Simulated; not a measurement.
# Ir3In2Mg3, a composed functional: a self-consistent calculation at fixed positions

Program: an electronic-structure code (development build), plane waves with its own PAW datasets. The cell is a crystal's, with a point defect. It was generated, and needn't be a real material.

## Input

Lengths are in Å, energies in eV and positions fractional. Keys for the starting density, mixing and convergence are left out.

```yaml
crystal:
  lattice:
    - [7.770208, 0.133983, 0.065491]
    - [-3.769071, 6.217827, -0.077547]
    - [0.029988, -0.023687, 3.513792]
  atoms:
    - { symbol: Ir, position: [0.996868, 0.988803, 0.000447] }
    - { symbol: Ir, position: [0.30974, 0.64766, 0.534654] }
    - { symbol: Ir, position: [0.682812, 0.377453, 0.469905] }
    - { symbol: In, position: [0.714922, 0.729894, 0.454979] }
    - { symbol: In, position: [0.024448, 0.302897, 0.522879] }
    - { symbol: Mg, position: [0.607267, 0.9895, 0.992694] }
    - { symbol: Mg, position: [0.387082, 0.341945, 0.05279] }
    - { symbol: Mg, position: [0.996558, 0.630855, 0.983626] }
kpoints:
  mp_grid: { grid: [3, 3, 5], shift: [0.5, 0.5, 0.5] }
magnetization:
  spin_polarized: false
scf:
  occupations: { method: fermi_dirac }
  lower_state_search: "off"
hamiltonian:
  pseudopotentials: { kind: paw }
  xc: { exchange: { slater: 0.81, rpbe: 0.19 }, correlation: lda }
basis:
  ecutwfc: 420
```

## Result

- Free energy: -51920.2156 eV per cell, -6490.0270 eV per atom (its zero depends on the PAW datasets)
- Energy extrapolated to zero smearing: -51920.1587 eV per cell
- Valence electrons: 107
- k-points at the start of the run: 23
- Spin: not polarised

Electrons near each atom are the smooth valence density's integral over a sphere (radii in Å: Ir 1.40, In 1.40, Mg 1.40). The spheres may overlap, only waves up to 11 Å⁻¹ are summed, and the values aren't ionic charges.

| Atom | Electrons |
|---|---|
| Ir 1 | 15.92 |
| Ir 2 | 15.88 |
| Ir 3 | 15.91 |
| In 4 | 11.78 |
| In 5 | 11.75 |
| Mg 6 | 8.84 |
| Mg 7 | 8.92 |
| Mg 8 | 9.06 |

Long-wave Fourier components of the smooth valence density, as its integral over the cell times exp(-iG·r), in electrons:

| h k l | d, Å | Re | Im |
|---|---|---|---|
| 1 0 0 | 6.714 | 7.29 | 9.34 |
| 1 -1 0 | 6.502 | 7.28 | 6.86 |
| 0 1 0 | 6.281 | -12.0 | 2.83 |
| 2 -1 0 | 3.883 | 22.6 | 3.63 |
| 1 1 0 | 3.742 | 9.33 | 6.57 |
| 1 -2 0 | 3.632 | 17.8 | 10.1 |
| 0 0 1 | 3.513 | -5.52 | -2.26 |
| 2 0 0 | 3.357 | 6.17 | -5.82 |
| 2 -2 0 | 3.251 | 3.80 | -8.96 |
| 0 2 0 | 3.141 | -2.15 | 5.15 |
| 1 0 1 | 3.122 | 13.1 | -1.70 |
| 1 -1 1 | 3.120 | 4.48 | -16.1 |
| 1 0 -1 | 3.103 | 4.19 | -9.27 |
| 0 1 -1 | 3.085 | 28.0 | -1.40 |

This state isn't known to be the ground state.
